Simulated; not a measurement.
# PtAu2, HSE06 with spin-orbit coupling: a self-consistent calculation at fixed positions

Program: an electronic-structure code (development build), plane waves with its own PAW datasets. The cell is a known structure type with other elements put in, then strained and with its atoms displaced. It was generated, and needn't be a real material.

## Input

Lengths are in Å, energies in eV and positions fractional. Keys for the starting density, mixing and convergence are left out.

```yaml
crystal:
  lattice:
    - [1.706989, 2.988844, 0.038487]
    - [-1.706218, 2.988399, 0.015153]
    - [0.030264, 0.040167, 4.396076]
  atoms:
    - { symbol: Pt, position: [0.988201, 0.028038, 0.985096] }
    - { symbol: Au, position: [0.348418, 0.327892, 0.209044] }
    - { symbol: Au, position: [0.651222, 0.677284, 0.7415] }
kpoints:
  mp_grid: { grid: [4, 4, 3], shift: [0, 0, 0] }
magnetization:
  noncollinear: true
  spin_orbit: true
scf:
  occupations: { method: fermi_dirac }
hamiltonian:
  pseudopotentials: { kind: paw_fr }
  xc: hse06
basis:
  ecutwfc: 420
```

## Result

The hybrid ran on the mesh above. Its free energy and density were then corrected to a 6×6×4 mesh, by adding the change that a PBE run showed between the two meshes.

- Free energy: -38857.9356 eV per cell, -12952.6452 eV per atom (its zero depends on the PAW datasets)
- Valence electrons: 56
- k-points at the start of the run: 26
- Spin: spinor wavefunctions, with every site's spin moment under 0.01 μB

Electrons near each atom are the smooth valence density's integral over a sphere (radii in Å: Pt 1.40, Au 1.40). The spheres may overlap, only waves up to 11 Å⁻¹ are summed, and the values aren't ionic charges.

| Atom | Electrons |
|---|---|
| Pt 1 | 19.04 |
| Au 2 | 19.02 |
| Au 3 | 18.82 |

Long-wave Fourier components of the smooth valence density, as its integral over the cell times exp(-iG·r), in electrons:

| h k l | d, Å | Re | Im |
|---|---|---|---|
| 0 0 1 | 4.395 | 17.0 | 1.79 |
| 1 1 0 | 2.988 | 0.10 | -0.94 |
| 1 0 0 | 2.964 | -2.68 | 0.78 |
| 0 1 0 | 2.964 | 0.07 | -1.71 |
| 1 1 1 | 2.492 | 24.9 | 2.17 |
| 1 0 1 | 2.482 | -7.81 | -1.12 |
| 0 1 -1 | 2.461 | 24.2 | -5.06 |
| 0 1 1 | 2.454 | -8.83 | -3.19 |
| 1 1 -1 | 2.451 | -8.84 | 1.29 |
| 1 0 -1 | 2.434 | 22.6 | -2.33 |
| 0 0 2 | 2.198 | -7.86 | -3.49 |
| 1 1 2 | 1.786 | 12.1 | 2.55 |
| 1 0 2 | 1.783 | 9.25 | 2.71 |
| 0 1 -2 | 1.768 | 11.4 | -4.07 |

This state isn't known to be the ground state.
